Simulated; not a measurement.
# C2Cl2O4Pb2, a composed functional: a self-consistent calculation at fixed positions

Program: an electronic-structure code (development build), plane waves with its own PAW datasets. The cell is strained, with displaced atoms. It was generated, and needn't be a real material.

## Input

Lengths are in Å, energies in eV and positions fractional. Keys for the starting density, mixing and convergence are left out.

```yaml
crystal:
  lattice:
    - [2.925446, 2.880882, -0.009052]
    - [2.926846, -2.882298, 0.007987]
    - [0.84795, 0.027022, -9.227572]
  atoms:
    - { symbol: C, position: [0.629449, 0.36988, 0.502174] }
    - { symbol: C, position: [0.371044, 0.632019, 0.499816] }
    - { symbol: Cl, position: [0.267818, 0.27398, 0.880828] }
    - { symbol: Cl, position: [0.725897, 0.725982, 0.117522] }
    - { symbol: O, position: [0.789516, 0.32736, 0.612175] }
    - { symbol: O, position: [0.669033, 0.211562, 0.391356] }
    - { symbol: O, position: [0.207261, 0.673381, 0.389756] }
    - { symbol: O, position: [0.330397, 0.787869, 0.609745] }
    - { symbol: Pb, position: [0.772392, 0.773377, 0.776758] }
    - { symbol: Pb, position: [0.227427, 0.228039, 0.222721] }
kpoints:
  mp_grid: { grid: [3, 3, 1], shift: [0, 0, 0] }
magnetization:
  spin_polarized: false
scf:
  occupations: { method: fermi_dirac, width: 0.0504 }
hamiltonian:
  pseudopotentials: { kind: paw }
  xc:
    exchange: pbe
    correlation: pbe
    exx: { coeff: 0.287, omega: 0.181 }
basis:
  ecutwfc: 420
```

## Result

The hybrid ran on the mesh above. Its free energy and density were then corrected to a 5×5×2 mesh, by adding the change that a PBE run showed between the two meshes.

- Free energy: -28754.0184 eV per cell, -2875.4018 eV per atom (its zero depends on the PAW datasets)
- Valence electrons: 74
- k-points at the start of the run: 5
- Spin: not polarised

Electrons near each atom are the smooth valence density's integral over a sphere (radii in Å: C 1.06, Cl 1.28, O 0.95, Pb 1.40). The spheres may overlap, only waves up to 11 Å⁻¹ are summed, and the values aren't ionic charges.

| Atom | Electrons |
|---|---|
| C 1 | 5.73 |
| C 2 | 5.74 |
| Cl 3 | 6.24 |
| Cl 4 | 6.24 |
| O 5 | 6.01 |
| O 6 | 6.02 |
| O 7 | 6.00 |
| O 8 | 6.04 |
| Pb 9 | 11.75 |
| Pb 10 | 11.74 |

Long-wave Fourier components of the smooth valence density, as its integral over the cell times exp(-iG·r), in electrons:

| h k l | d, Å | Re | Im |
|---|---|---|---|
| 0 0 1 | 9.227 | -11.3 | 0.19 |
| 0 0 2 | 4.614 | -8.58 | -0.15 |
| 0 1 0 | 4.100 | -4.82 | 0.03 |
| 1 0 0 | 4.096 | -4.72 | 0.00 |
| 1 0 1 | 3.842 | -7.31 | 0.02 |
| 0 1 1 | 3.833 | -7.27 | -0.03 |
| 0 1 -1 | 3.666 | 16.2 | -0.06 |
| 1 0 -1 | 3.652 | 16.7 | -0.04 |
| 1 0 2 | 3.173 | -2.43 | 0.27 |
| 0 1 2 | 3.161 | -2.51 | 0.22 |
| 0 0 3 | 3.076 | -7.28 | -0.16 |
| 0 1 -2 | 2.977 | -7.81 | 0.03 |
| 1 0 -2 | 2.964 | -8.15 | -0.23 |
| 1 1 0 | 2.914 | -3.32 | -0.04 |

This state isn't known to be the ground state.
